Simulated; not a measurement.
# PbCu6O8, PBE +U: a self-consistent calculation at fixed positions

Program: an electronic-structure code (development build), plane waves with its own PAW datasets. The cell matches entry 2102004 of the Crystallography Open Database, at 0.975 times its volume per atom.

## Input

Lengths are in Å, energies in eV and positions fractional. Keys for the starting density, mixing and convergence are left out.

```yaml
crystal:
  lattice:
    - [0.0, 4.61824885, 4.61824885]
    - [4.61824885, 0.0, 4.61824885]
    - [4.61824885, 4.61824885, 0.0]
  atoms:
    - { symbol: Pb, position: [0.0, 0.0, 0.0] }
    - { symbol: Cu, position: [0.5, 0.0, 0.0], spin: 1.0 }
    - { symbol: Cu, position: [0.5, 0.0, 0.5], spin: -1.0 }
    - { symbol: Cu, position: [0.0, 0.5, 0.5], spin: 1.0 }
    - { symbol: Cu, position: [0.0, 0.5, 0.0], spin: -1.0 }
    - { symbol: Cu, position: [0.5, 0.5, 0.0], spin: 1.0 }
    - { symbol: Cu, position: [0.0, 0.0, 0.5], spin: -1.0 }
    - { symbol: O, position: [0.145, 0.145, 0.145] }
    - { symbol: O, position: [0.435, 0.855, 0.855] }
    - { symbol: O, position: [0.145, 0.145, 0.565] }
    - { symbol: O, position: [0.855, 0.435, 0.855] }
    - { symbol: O, position: [0.565, 0.145, 0.145] }
    - { symbol: O, position: [0.855, 0.855, 0.855] }
    - { symbol: O, position: [0.145, 0.565, 0.145] }
    - { symbol: O, position: [0.855, 0.855, 0.435] }
kpoints:
  mp_grid: { grid: [4, 4, 4], shift: [0.0, 0.0, 0.0] }
magnetization:
  spin_polarized: true
scf:
  occupations: { method: fermi_dirac }
hamiltonian:
  pseudopotentials: { kind: paw }
  xc: pbe
  hubbard:
    projectors: all-electron-ortho-atomic
    sites: [{ species: Cu, l: d, u_eff: 1.97 }]
basis:
  ecutwfc: 420
```

## Result

- Free energy: -56183.9327 eV per cell, -3745.5955 eV per atom (its zero depends on the PAW datasets)
- Energy extrapolated to zero smearing: -56183.8773 eV per cell
- Valence electrons: 176
- k-points at the start of the run: 24
- Spin: collinear
- Total spin moment of the cell: about 0.0 μB

Electrons near each atom are the smooth valence density's integral over a sphere (radii in Å: Pb 1.40, Cu 1.40, O 0.95). The spheres may overlap, only waves up to 11 Å⁻¹ are summed, and the values aren't ionic charges. The spin moments are the program's own, from other spheres that don't overlap.

| Atom | Electrons | Spin moment, μB |
|---|---|---|
| Pb 1 | 12.00 | 0.00 |
| Cu 2 | 19.19 | 0.38 |
| Cu 3 | 19.19 | -0.38 |
| Cu 4 | 19.19 | 0.38 |
| Cu 5 | 19.19 | -0.38 |
| Cu 6 | 19.20 | 0.37 |
| Cu 7 | 19.20 | -0.37 |
| O 8 | 5.66 | -0.05 |
| O 9 | 5.66 | 0.05 |
| O 10 | 5.66 | -0.05 |
| O 11 | 5.66 | 0.05 |
| O 12 | 5.66 | 0.05 |
| O 13 | 5.66 | -0.05 |
| O 14 | 5.66 | 0.05 |
| O 15 | 5.66 | -0.05 |

Long-wave Fourier components of the smooth valence density, as its integral over the cell times exp(-iG·r), in electrons:

| h k l | d, Å | Re | Im |
|---|---|---|---|
| 0 0 1 | 5.333 | 21.3 | 0.00 |
| 0 1 0 | 5.333 | 21.3 | 0.00 |
| 1 0 0 | 5.333 | 21.3 | 0.00 |
| 1 1 1 | 5.333 | 21.3 | 0.00 |
| 0 1 1 | 4.618 | -33.8 | 0.00 |
| 1 0 1 | 4.618 | -33.8 | 0.00 |
| 1 1 0 | 4.618 | -33.8 | 0.00 |
| 1 2 1 | 3.266 | -19.5 | 0.00 |
| 2 1 1 | 3.266 | -19.5 | 0.00 |
| 0 1 -1 | 3.266 | -19.5 | 0.00 |
| 1 0 -1 | 3.266 | -19.5 | 0.00 |
| 1 1 2 | 3.266 | -19.5 | 0.00 |
| 1 -1 0 | 3.266 | -19.5 | 0.00 |
| 0 1 2 | 2.785 | -4.77 | 0.00 |

This state isn't known to be the ground state.
